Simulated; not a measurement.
# Ba4As2, PBE: a self-consistent calculation at fixed positions

Program: an electronic-structure code (development build), plane waves with its own PAW datasets. The cell is disordered. It was generated, and needn't be a real material.

## Input

Lengths are in Å, energies in eV and positions fractional. Keys for the starting density, mixing and convergence are left out.

```yaml
crystal:
  lattice:
    - [6.19225, 0.54943, 0.149221]
    - [-0.612891, 6.453492, 0.439759]
    - [-0.721337, 0.159196, 6.063064]
  atoms:
    - { symbol: Ba, position: [0.150213, 0.073694, 0.161942] }
    - { symbol: Ba, position: [0.428584, 0.614144, 0.883804] }
    - { symbol: Ba, position: [0.596144, 0.327777, 0.429153] }
    - { symbol: Ba, position: [0.906795, 0.858979, 0.666225] }
    - { symbol: As, position: [0.046668, 0.359786, 0.680898] }
    - { symbol: As, position: [0.86482, 0.674842, 0.185936] }
kpoints:
  mp_grid: { grid: [3, 3, 3], shift: [0.5, 0.0, 0.5] }
magnetization:
  spin_polarized: false
scf:
  occupations: { method: fermi_dirac }
  lower_state_search: "off"
hamiltonian:
  pseudopotentials: { kind: paw }
  xc: pbe
basis:
  ecutwfc: 420
```

## Result

- Free energy: -33512.6937 eV per cell, -5585.4489 eV per atom (its zero depends on the PAW datasets)
- Energy extrapolated to zero smearing: -33512.6185 eV per cell
- Valence electrons: 70
- k-points at the start of the run: 14
- Spin: not polarised

Electrons near each atom are the smooth valence density's integral over a sphere (radii in Å: Ba 1.40, As 1.40). The spheres may overlap, only waves up to 11 Å⁻¹ are summed, and the values aren't ionic charges.

| Atom | Electrons |
|---|---|
| Ba 1 | 7.40 |
| Ba 2 | 7.42 |
| Ba 3 | 7.43 |
| Ba 4 | 7.43 |
| As 5 | 13.98 |
| As 6 | 13.98 |

Long-wave Fourier components of the smooth valence density, as its integral over the cell times exp(-iG·r), in electrons:

| h k l | d, Å | Re | Im |
|---|---|---|---|
| 0 1 0 | 6.462 | -12.7 | 2.47 |
| 1 0 0 | 6.192 | 19.9 | 5.45 |
| 0 0 1 | 6.049 | -1.39 | 1.72 |
| 0 1 1 | 4.665 | 9.30 | 7.41 |
| 1 0 -1 | 4.540 | -10.3 | -6.89 |
| 1 1 0 | 4.482 | -10.3 | -2.67 |
| 1 -1 0 | 4.460 | 12.1 | -4.89 |
| 0 1 -1 | 4.203 | -7.30 | 16.4 |
| 1 0 1 | 4.142 | 6.28 | -0.04 |
| 1 -1 -1 | 3.852 | 31.2 | 4.75 |
| 1 1 1 | 3.612 | 1.65 | -1.16 |
| 1 1 -1 | 3.591 | -2.83 | -5.98 |
| 1 -1 1 | 3.374 | -18.3 | -8.04 |
| 0 2 0 | 3.231 | -8.42 | 1.92 |

This state isn't known to be the ground state.
